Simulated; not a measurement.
# O3PbTi, PBEsol: a self-consistent calculation at fixed positions

Program: an electronic-structure code (development build), plane waves with its own PAW datasets. The cell is strained, with displaced atoms. It was generated, and needn't be a real material.

## Input

Lengths are in Å, energies in eV and positions fractional. Keys for the starting density, mixing and convergence are left out.

```yaml
crystal:
  lattice:
    - [3.98572709, 0.00714603, 0.00674342]
    - [0.00714603, 3.98580094, -0.00904976]
    - [0.00714226, -0.00958501, 4.24866655]
  atoms:
    - { symbol: O, position: [0.49923738, 0.00612789, 0.61539647] }
    - { symbol: O, position: [0.00830212, 0.50362108, 0.61143167] }
    - { symbol: O, position: [0.49428166, 0.49566432, 0.13999851] }
    - { symbol: Pb, position: [0.00067029, 0.99847083, 0.99231501] }
    - { symbol: Ti, position: [0.49937719, 0.50033189, 0.52917297] }
kpoints:
  mp_grid: { grid: [5, 5, 4], shift: [0.5, 0.5, 0.0] }
magnetization:
  spin_polarized: false
scf:
  occupations: { method: fermi_dirac }
  lower_state_search: "off"
hamiltonian:
  pseudopotentials: { kind: paw }
  xc: pbesol
basis:
  ecutwfc: 420
```

## Result

- Free energy: -15915.3045 eV per cell, -3183.0609 eV per atom (its zero depends on the PAW datasets)
- Energy extrapolated to zero smearing: -15915.3045 eV per cell
- Valence electrons: 44
- k-points at the start of the run: 51
- Spin: not polarised

Electrons near each atom are the smooth valence density's integral over a sphere (radii in Å: O 0.95, Pb 1.40, Ti 1.40). The spheres may overlap, only waves up to 11 Å⁻¹ are summed, and the values aren't ionic charges.

| Atom | Electrons |
|---|---|
| O 1 | 5.64 |
| O 2 | 5.64 |
| O 3 | 5.73 |
| Pb 4 | 11.79 |
| Ti 5 | 12.23 |

Long-wave Fourier components of the smooth valence density, as the integral over the cell of the density times exp(-iG·r), in electrons:

| h k l | d, Å | Re | Im |
|---|---|---|---|
| 0 0 1 | 4.249 | -3.64 | 4.88 |
| 0 1 0 | 3.986 | -4.34 | -0.12 |
| 1 0 0 | 3.986 | -4.34 | -0.56 |
| 0 1 -1 | 2.913 | 11.5 | -2.51 |
| 1 0 1 | 2.912 | 11.3 | 2.46 |
| 1 0 -1 | 2.902 | 11.2 | -2.27 |
| 0 1 1 | 2.900 | 11.3 | 2.56 |
| 1 1 0 | 2.823 | 9.49 | 0.80 |
| 1 -1 0 | 2.813 | 9.46 | -0.07 |
| 1 1 -1 | 2.352 | 7.81 | 6.22 |
| 1 -1 1 | 2.352 | 7.78 | -6.42 |
| 1 1 1 | 2.351 | 7.62 | -6.49 |
| 1 -1 -1 | 2.340 | 7.61 | 6.27 |
| 0 0 2 | 2.124 | 9.81 | -11.1 |

This state isn't known to be the ground state.
